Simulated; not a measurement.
# Tl2Ti2P2S10, PBE: a self-consistent calculation at fixed positions

Program: an electronic-structure code (development build), plane waves with its own PAW datasets. The cell is a slab in vacuum. It was generated, and needn't be a real material.

## Input

Lengths are in Å, energies in eV and positions fractional. Keys for the starting density, mixing and convergence are left out.

```yaml
crystal:
  lattice:
    - [6.258561, 0.0, 0.0]
    - [-0.235393, 7.034657, 0.0]
    - [0.0, 0.0, 23.99995606]
  atoms:
    - { symbol: Tl, position: [0.069314, 0.996237, 0.64583269] }
    - { symbol: Tl, position: [0.519888, 0.381217, 0.6180626] }
    - { symbol: Ti, position: [0.420459, 0.161928, 0.45586161], spin: 1.0 }
    - { symbol: Ti, position: [0.457458, 0.59212, 0.45303248], spin: 1.0 }
    - { symbol: P, position: [0.595185, 0.838252, 0.56010976] }
    - { symbol: P, position: [0.268074, 0.859848, 0.35416732] }
    - { symbol: S, position: [0.271882, 0.854247, 0.51031133] }
    - { symbol: S, position: [0.572679, 0.834964, 0.38011081] }
    - { symbol: S, position: [0.218698, 0.373198, 0.51369102] }
    - { symbol: S, position: [0.625271, 0.374045, 0.40984335] }
    - { symbol: S, position: [0.699623, 0.10195, 0.51552205] }
    - { symbol: S, position: [0.140677, 0.600782, 0.39728008] }
    - { symbol: S, position: [0.138467, 0.079454, 0.38473368] }
    - { symbol: S, position: [0.728991, 0.663825, 0.51412169] }
    - { symbol: S, position: [0.575567, 0.864495, 0.63071556] }
    - { symbol: S, position: [0.034075, 0.501573, 0.6291154] }
kpoints:
  mp_grid: { grid: [3, 3, 1], shift: [0.5, 0.5, 0.0] }
magnetization:
  spin_polarized: true
scf:
  occupations: { method: fermi_dirac }
hamiltonian:
  pseudopotentials: { kind: paw }
  xc: pbe
efield:
  axis: 3
  dipole_correction: true
  amplitude: -0.142
basis:
  ecutwfc: 420
```

## Result

- Free energy: -38423.9060 eV per cell, -2401.4941 eV per atom (its zero depends on the PAW datasets)
- Energy extrapolated to zero smearing: -38423.8072 eV per cell
- Valence electrons: 120
- k-points at the start of the run: 5
- Spin: collinear
- Total spin moment of the cell: about 0.5 μB

Electrons near each atom are the smooth valence density's integral over a sphere (radii in Å: Tl 1.40, Ti 1.40, P 1.39, S 1.32). The spheres may overlap, only waves up to 11 Å⁻¹ are summed, and the values aren't ionic charges. The spin moments are the program's own, from other spheres that don't overlap.

| Atom | Electrons | Spin moment, μB |
|---|---|---|
| Tl 1 | 11.09 | 0.00 |
| Tl 2 | 11.11 | 0.01 |
| Ti 3 | 11.05 | 0.01 |
| Ti 4 | 11.27 | 0.00 |
| P 5 | 6.14 | 0.00 |
| P 6 | 5.22 | -0.04 |
| S 7 | 5.25 | 0.00 |
| S 8 | 5.44 | -0.02 |
| S 9 | 5.18 | 0.02 |
| S 10 | 5.46 | 0.00 |
| S 11 | 5.37 | 0.00 |
| S 12 | 5.28 | -0.04 |
| S 13 | 5.54 | -0.03 |
| S 14 | 5.72 | 0.00 |
| S 15 | 5.84 | 0.00 |
| S 16 | 4.95 | 0.64 |

Long-wave Fourier components of the smooth valence density, as its integral over the cell times exp(-iG·r), in electrons:

| h k l | d, Å | Re | Im |
|---|---|---|---|
| 0 0 1 | 24.000 | -97.9 | 5.97 |
| 0 0 2 | 12.000 | 46.3 | -3.79 |
| 0 0 3 | 8.000 | 2.21 | -7.17 |
| 0 1 0 | 7.035 | 2.62 | 2.89 |
| 0 1 1 | 6.751 | 4.02 | -0.09 |
| 0 1 -1 | 6.751 | -3.32 | -2.92 |
| 1 0 0 | 6.255 | -26.5 | -13.5 |
| 0 1 2 | 6.069 | -9.85 | -3.15 |
| 0 1 -2 | 6.069 | -2.02 | 0.74 |
| 1 0 1 | 6.053 | 20.4 | 16.3 |
| 1 0 -1 | 6.053 | 31.6 | 3.96 |
| 0 0 4 | 6.000 | -22.6 | 19.4 |
| 1 0 2 | 5.547 | -13.9 | -11.6 |
| 1 0 -2 | 5.547 | -32.4 | 5.87 |

This state isn't known to be the ground state.
